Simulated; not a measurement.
# Co2Sb2S2, a composed functional: a self-consistent calculation at fixed positions

Program: an electronic-structure code (development build), plane waves with its own PAW datasets. The cell matches entry 9004093 of the Crystallography Open Database, at 1.039 times its volume per atom.

## Input

Lengths are in Å, energies in eV and positions fractional. Keys for the starting density, mixing and convergence are left out.

```yaml
crystal:
  lattice:
    - [4.935735, 0.0, 0.0]
    - [0.0, 5.927338, 0.0]
    - [0.0, 0.0, 3.654449]
  atoms:
    - { symbol: Co, position: [0.2806, 0.0, 0.0], spin: 3.0 }
    - { symbol: Co, position: [0.7194, 0.5, 0.5], spin: -3.0 }
    - { symbol: Sb, position: [0.0412, 0.374, 0.0] }
    - { symbol: Sb, position: [0.9588, 0.874, 0.5] }
    - { symbol: S, position: [0.454, 0.6337, 0.0] }
    - { symbol: S, position: [0.546, 0.1337, 0.5] }
kpoints:
  mp_grid: { grid: [4, 3, 5], shift: [0, 0, 0] }
magnetization:
  spin_polarized: true
scf:
  occupations: { method: fermi_dirac }
hamiltonian:
  pseudopotentials: { kind: paw }
  xc:
    exchange: pbe
    correlation: pbe
    exx: { coeff: 0.235, omega: 0.13 }
basis:
  ecutwfc: 420
```

## Result

- Free energy: -25032.4274 eV per cell, -4172.0712 eV per atom (its zero depends on the PAW datasets)
- Energy extrapolated to zero smearing: -25032.4259 eV per cell
- Valence electrons: 76
- k-points at the start of the run: 21
- Spin: collinear
- Total spin moment of the cell: about 0.0 μB

Electrons near each atom are the smooth valence density's integral over a sphere (radii in Å: Co 1.39, Sb 1.40, S 1.32). The spheres may overlap, only waves up to 11 Å⁻¹ are summed, and the values aren't ionic charges. The spin moments are the program's own, from other spheres that don't overlap.

| Atom | Electrons | Spin moment, μB |
|---|---|---|
| Co 1 | 16.98 | 0.25 |
| Co 2 | 16.98 | -0.25 |
| Sb 3 | 13.17 | 0.02 |
| Sb 4 | 13.17 | -0.02 |
| S 5 | 5.41 | 0.00 |
| S 6 | 5.41 | 0.00 |

Long-wave Fourier components of the smooth valence density, as its integral over the cell times exp(-iG·r), in electrons:

| h k l | d, Å | Re | Im |
|---|---|---|---|
| 1 0 0 | 4.936 | 8.93 | 0.00 |
| 1 1 0 | 3.793 | -2.31 | -22.4 |
| 1 -1 0 | 3.793 | 2.31 | -22.4 |
| 0 1 1 | 3.111 | 9.31 | -8.88 |
| 0 1 -1 | 3.111 | 9.31 | -8.88 |
| 0 2 0 | 2.964 | 24.4 | 12.4 |
| 1 0 1 | 2.937 | 0.00 | -30.5 |
| 1 0 -1 | 2.937 | 0.00 | -30.5 |
| 1 1 1 | 2.632 | -12.5 | -13.6 |
| 1 1 -1 | 2.632 | -12.5 | -13.6 |
| 1 -1 1 | 2.632 | -12.5 | 13.6 |
| 1 -1 -1 | 2.632 | -12.5 | 13.6 |
| 1 2 0 | 2.541 | -4.07 | 18.3 |
| 1 -2 0 | 2.541 | -4.07 | -18.3 |

This state isn't known to be the ground state.
